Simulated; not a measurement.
# Si2S2Sm2, r2SCAN: a self-consistent calculation at fixed positions

Program: an electronic-structure code (development build), plane waves with its own PAW datasets. The cell is a known structure type with other elements put in, at an estimated volume. It was generated, and needn't be a real material.

## Input

Lengths are in Å, energies in eV and positions fractional. Keys for the starting density, mixing and convergence are left out.

```yaml
crystal:
  lattice:
    - [4.01873206, 0.0, 0.0]
    - [0.0, 4.01873206, 0.0]
    - [0.0, 0.0, 7.13549889]
  atoms:
    - { symbol: Si, position: [0.75, 0.25, 0.0] }
    - { symbol: Si, position: [0.25, 0.75, 0.0] }
    - { symbol: S, position: [0.25, 0.25, 0.6487] }
    - { symbol: S, position: [0.75, 0.75, 0.3513] }
    - { symbol: Sm, position: [0.25, 0.25, 0.2296] }
    - { symbol: Sm, position: [0.75, 0.75, 0.7704] }
kpoints:
  mp_grid: { grid: [5, 5, 3], shift: [0.5, 0.5, 0.5] }
magnetization:
  spin_polarized: false
scf:
  occupations: { method: fermi_dirac, width: 0.012 }
  lower_state_search: standard
hamiltonian:
  pseudopotentials: { kind: paw }
  xc: r2scan
basis:
  ecutwfc: 500
```

## Result

- Free energy: -19599.2603 eV per cell, -3266.5434 eV per atom (its zero depends on the PAW datasets)
- Energy extrapolated to zero smearing: -19599.2581 eV per cell
- Valence electrons: 52
- k-points at the start of the run: 38 (the crystal's symmetry wasn't imposed)
- Spin: not polarised

Electrons near each atom are the smooth valence density's integral over a sphere (radii in Å: Si 1.40, S 1.32, Sm 1.40). The spheres may overlap, only waves up to 11 Å⁻¹ are summed, and the values aren't ionic charges.

| Atom | Electrons |
|---|---|
| Si 1 | 3.59 |
| Si 2 | 3.59 |
| S 3 | 5.27 |
| S 4 | 5.27 |
| Sm 5 | 14.00 |
| Sm 6 | 14.00 |

Long-wave Fourier components of the smooth valence density, as its integral over the cell times exp(-iG·r), in electrons:

| h k l | d, Å | Re | Im |
|---|---|---|---|
| 0 0 1 | 7.136 | 3.82 | 0.00 |
| 0 0 2 | 3.568 | -18.1 | 0.00 |
| 0 1 1 | 3.502 | -14.3 | 0.00 |
| 0 1 -1 | 3.502 | 14.3 | 0.00 |
| 1 0 1 | 3.502 | -14.3 | 0.00 |
| 1 0 -1 | 3.502 | 14.3 | 0.00 |
| 1 1 0 | 2.842 | -19.3 | 0.00 |
| 1 -1 0 | 2.842 | 19.3 | 0.00 |
| 0 1 2 | 2.668 | -8.02 | 0.00 |
| 0 1 -2 | 2.668 | 8.02 | 0.00 |
| 1 0 2 | 2.668 | -8.03 | 0.00 |
| 1 0 -2 | 2.668 | 8.02 | 0.00 |
| 1 1 1 | 2.640 | 1.76 | 0.00 |
| 1 1 -1 | 2.640 | 1.76 | 0.00 |

This state isn't known to be the ground state.
